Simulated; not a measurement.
# S15Cd4Al8, a composed functional: a self-consistent calculation at fixed positions

Program: an electronic-structure code (development build), plane waves with its own PAW datasets. The cell is a crystal's, with a point defect. It was generated, and needn't be a real material.

## Input

Lengths are in Å, energies in eV and positions fractional. Keys for the starting density, mixing and convergence are left out.

```yaml
crystal:
  lattice:
    - [2.819615, 2.860792, 5.237557]
    - [8.552973, -2.909238, -5.262187]
    - [2.818234, 8.503733, -5.194411]
  atoms:
    - { symbol: S, position: [0.349646, 0.030539, 0.052607] }
    - { symbol: S, position: [0.848483, 0.533894, 0.053211] }
    - { symbol: S, position: [0.097855, 0.281917, 0.554215] }
    - { symbol: S, position: [0.597204, 0.784801, 0.550438] }
    - { symbol: S, position: [0.635806, 0.464078, 0.43762] }
    - { symbol: S, position: [0.898054, 0.213377, 0.938515] }
    - { symbol: S, position: [0.387053, 0.711022, 0.942299] }
    - { symbol: S, position: [0.483921, 0.404706, 0.814622] }
    - { symbol: S, position: [0.980471, 0.902958, 0.819043] }
    - { symbol: S, position: [0.723338, 0.150698, 0.314642] }
    - { symbol: S, position: [0.222066, 0.654466, 0.312295] }
    - { symbol: S, position: [0.53044, 0.09789, 0.686354] }
    - { symbol: S, position: [0.0347, 0.59765, 0.683962] }
    - { symbol: S, position: [0.281839, 0.355465, 0.189272] }
    - { symbol: S, position: [0.77284, 0.852566, 0.185621] }
    - { symbol: Cd, position: [0.376451, 0.124378, 0.252252] }
    - { symbol: Cd, position: [0.879229, 0.62435, 0.246909] }
    - { symbol: Cd, position: [0.138998, 0.383623, 0.746023] }
    - { symbol: Cd, position: [0.62495, 0.876757, 0.753399] }
    - { symbol: Al, position: [0.177666, 0.064686, 0.628063] }
    - { symbol: Al, position: [0.685874, 0.563414, 0.626012] }
    - { symbol: Al, position: [0.939557, 0.310689, 0.131304] }
    - { symbol: Al, position: [0.433138, 0.815593, 0.12906] }
    - { symbol: Al, position: [0.002288, 0.001253, 0.002434] }
    - { symbol: Al, position: [0.502741, 0.503962, 0.002733] }
    - { symbol: Al, position: [0.750451, 0.25283, 0.500882] }
    - { symbol: Al, position: [0.252273, 0.753809, 0.494446] }
kpoints:
  mp_grid: { grid: [3, 2, 2], shift: [0.5, 0.5, 0.0] }
magnetization:
  spin_polarized: false
scf:
  occupations: { method: fermi_dirac }
  lower_state_search: "off"
hamiltonian:
  pseudopotentials: { kind: paw }
  xc: { exchange: { slater: 0.67, pbe: 0.33 }, correlation: pbe }
basis:
  ecutwfc: 420
```

## Result

- Free energy: -49656.1449 eV per cell, -1839.1165 eV per atom (its zero depends on the PAW datasets)
- Energy extrapolated to zero smearing: -49656.1432 eV per cell
- Valence electrons: 194
- k-points at the start of the run: 6
- Spin: not polarised

Electrons near each atom are the smooth valence density's integral over a sphere (radii in Å: S 1.32, Cd 1.40, Al 1.40). The spheres may overlap, only waves up to 11 Å⁻¹ are summed, and the values aren't ionic charges.

| Atom | Electrons |
|---|---|
| S 1 | 5.29 |
| S 2 | 5.30 |
| S 3 | 5.29 |
| S 4 | 5.26 |
| S 5 | 5.26 |
| S 6 | 5.25 |
| S 7 | 5.27 |
| S 8 | 5.31 |
| S 9 | 5.30 |
| S 10 | 5.30 |
| S 11 | 5.33 |
| S 12 | 5.30 |
| S 13 | 5.31 |
| S 14 | 5.29 |
| S 15 | 5.30 |
| Cd 16 | 18.73 |
| Cd 17 | 18.89 |
| Cd 18 | 18.89 |
| Cd 19 | 18.84 |
| Al 20 | 1.90 |
| Al 21 | 2.03 |
| Al 22 | 2.01 |
| Al 23 | 2.11 |
| Al 24 | 2.11 |
| Al 25 | 2.10 |
| Al 26 | 2.04 |
| Al 27 | 1.92 |

Long-wave Fourier components of the smooth valence density, as its integral over the cell times exp(-iG·r), in electrons:

| h k l | d, Å | Re | Im |
|---|---|---|---|
| 0 0 1 | 9.961 | 5.23 | 1.57 |
| 0 1 0 | 9.937 | -5.87 | -0.37 |
| 0 1 1 | 8.199 | 4.48 | 3.91 |
| 1 0 0 | 6.455 | -4.27 | 2.23 |
| 0 1 -1 | 6.258 | 5.18 | 1.04 |
| 1 -1 0 | 5.973 | -2.82 | 4.82 |
| 1 0 1 | 5.746 | 5.15 | -2.23 |
| 1 -1 -1 | 5.230 | 64.1 | -5.99 |
| 1 0 -1 | 5.139 | 0.65 | -2.45 |
| 1 -1 1 | 5.022 | -56.7 | 2.32 |
| 0 1 2 | 5.014 | -1.83 | -1.62 |
| 0 2 1 | 5.005 | -56.5 | 9.13 |
| 1 1 0 | 4.987 | -62.9 | 2.04 |
| 0 0 2 | 4.981 | -62.7 | -7.63 |

This state isn't known to be the ground state.
